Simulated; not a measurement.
# Sr2Cu2S6, a composed functional: a self-consistent calculation at fixed positions

Program: an electronic-structure code (development build), plane waves with its own PAW datasets. The cell is a known structure type with other elements put in, at an estimated volume. It was generated, and needn't be a real material.

## Input

Lengths are in Å, energies in eV and positions fractional. Keys for the starting density, mixing and convergence are left out.

```yaml
crystal:
  lattice:
    - [3.27523514, 5.56758913, 0.0]
    - [3.27523514, -5.56758913, 0.0]
    - [0.0, 0.0, -5.42809233]
  atoms:
    - { symbol: Sr, position: [0.3363, 0.6637, 0.75] }
    - { symbol: Sr, position: [0.6637, 0.3363, 0.25] }
    - { symbol: Cu, position: [0.988, 0.988, 0.0] }
    - { symbol: Cu, position: [0.012, 0.012, 0.5] }
    - { symbol: S, position: [0.8303, 0.1697, 0.75] }
    - { symbol: S, position: [0.1697, 0.8303, 0.25] }
    - { symbol: S, position: [0.3277, 0.1607, 0.7387] }
    - { symbol: S, position: [0.6723, 0.8393, 0.2387] }
    - { symbol: S, position: [0.1607, 0.3277, 0.2613] }
    - { symbol: S, position: [0.8393, 0.6723, 0.7613] }
kpoints:
  mp_grid: { grid: [3, 3, 4], shift: [0.5, 0.5, 0.5] }
magnetization:
  spin_polarized: false
scf:
  occupations: { method: fermi_dirac, width: 0.1488 }
  lower_state_search: "off"
hamiltonian:
  pseudopotentials: { kind: paw }
  xc: { exchange: { b88: 0.82, rpw86: 0.18 }, correlation: pbe }
basis:
  ecutwfc: 420
```

## Result

- Free energy: -25848.8716 eV per cell, -2584.8872 eV per atom (its zero depends on the PAW datasets)
- Energy extrapolated to zero smearing: -25848.5762 eV per cell
- Valence electrons: 94
- k-points at the start of the run: 8
- Spin: not polarised

Electrons near each atom are the smooth valence density's integral over a sphere (radii in Å: Sr 1.40, Cu 1.40, S 1.32). The spheres may overlap, only waves up to 11 Å⁻¹ are summed, and the values aren't ionic charges.

| Atom | Electrons |
|---|---|
| Sr 1 | 7.94 |
| Sr 2 | 7.94 |
| Cu 3 | 19.15 |
| Cu 4 | 19.15 |
| S 5 | 5.26 |
| S 6 | 5.26 |
| S 7 | 5.31 |
| S 8 | 5.31 |
| S 9 | 5.31 |
| S 10 | 5.31 |

Long-wave Fourier components of the smooth valence density, as its integral over the cell times exp(-iG·r), in electrons:

| h k l | d, Å | Re | Im |
|---|---|---|---|
| 0 1 0 | 5.646 | 32.0 | 0.00 |
| 1 0 0 | 5.646 | 32.0 | 0.00 |
| 1 -1 0 | 5.568 | 32.0 | 0.00 |
| 0 1 1 | 3.913 | -4.00 | 3.33 |
| 0 1 -1 | 3.913 | 4.00 | 3.33 |
| 1 0 1 | 3.913 | 4.00 | 3.33 |
| 1 0 -1 | 3.913 | -4.00 | 3.33 |
| 1 -1 1 | 3.887 | -3.96 | 0.00 |
| 1 -1 -1 | 3.887 | 3.96 | 0.00 |
| 1 1 0 | 3.275 | 33.6 | 0.00 |
| 1 -2 0 | 3.229 | 33.6 | 0.00 |
| 2 -1 0 | 3.229 | 33.6 | 0.00 |
| 0 2 0 | 2.823 | 16.7 | 0.00 |
| 2 0 0 | 2.823 | 16.7 | 0.00 |

This state isn't known to be the ground state.
